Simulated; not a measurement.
# B2Ru3La, r2SCAN: a self-consistent calculation at fixed positions

Program: an electronic-structure code (development build), plane waves with its own PAW datasets. The cell matches entry 1510741 of the Crystallography Open Database, at 0.992 times its volume per atom.

## Input

Lengths are in Å, energies in eV and positions fractional. Keys for the starting density, mixing and convergence are left out.

```yaml
crystal:
  lattice:
    - [5.59026252, 0.0, 0.0]
    - [-2.79513126, 4.84130697, 0.0]
    - [0.0, 0.0, 2.99809619]
  atoms:
    - { symbol: B, position: [0.3333, 0.6667, 0.0] }
    - { symbol: B, position: [0.6666, 0.3333, 0.0] }
    - { symbol: Ru, position: [0.5, 0.0, 0.5] }
    - { symbol: Ru, position: [0.5, 0.5, 0.5] }
    - { symbol: Ru, position: [0.0, 0.5, 0.5] }
    - { symbol: La, position: [0.0, 0.0, 0.0] }
kpoints:
  mp_grid: { grid: [4, 4, 6], shift: [0.0, 0.0, 0.0] }
magnetization:
  spin_polarized: false
scf:
  occupations: { method: fermi_dirac }
  lower_state_search: "off"
hamiltonian:
  pseudopotentials: { kind: paw }
  xc: r2scan
basis:
  ecutwfc: 500
```

## Result

- Free energy: -24252.6472 eV per cell, -4042.1079 eV per atom (its zero depends on the PAW datasets)
- Energy extrapolated to zero smearing: -24252.5809 eV per cell
- Valence electrons: 65
- k-points at the start of the run: 28
- Spin: not polarised

Electrons near each atom are the smooth valence density's integral over a sphere (radii in Å: B 1.15, Ru 1.40, La 1.40). The spheres may overlap, only waves up to 11 Å⁻¹ are summed, and the values aren't ionic charges.

| Atom | Electrons |
|---|---|
| B 1 | 3.12 |
| B 2 | 3.12 |
| Ru 3 | 15.51 |
| Ru 4 | 15.51 |
| Ru 5 | 15.51 |
| La 6 | 8.41 |

Long-wave Fourier components of the smooth valence density, as the integral over the cell of the density times exp(-iG·r), in electrons:

| h k l | d, Å | Re | Im |
|---|---|---|---|
| 1 0 0 | 4.841 | -8.08 | 0.00 |
| 1 -1 0 | 4.841 | -8.08 | 0.00 |
| 0 1 0 | 4.841 | -8.08 | 0.00 |
| 0 0 1 | 2.998 | -22.2 | 0.00 |
| 2 -1 0 | 2.795 | -3.30 | 0.00 |
| 1 1 0 | 2.795 | -3.30 | 0.00 |
| 1 -2 0 | 2.795 | -3.30 | 0.00 |
| 1 0 1 | 2.549 | 10.0 | 0.00 |
| 1 0 -1 | 2.549 | 10.0 | 0.00 |
| 1 -1 1 | 2.549 | 10.0 | 0.00 |
| 1 -1 -1 | 2.549 | 10.0 | 0.00 |
| 0 1 1 | 2.549 | 10.0 | 0.00 |
| 0 1 -1 | 2.549 | 10.0 | 0.00 |
| 2 0 0 | 2.421 | 24.4 | 0.00 |

This state isn't known to be the ground state.
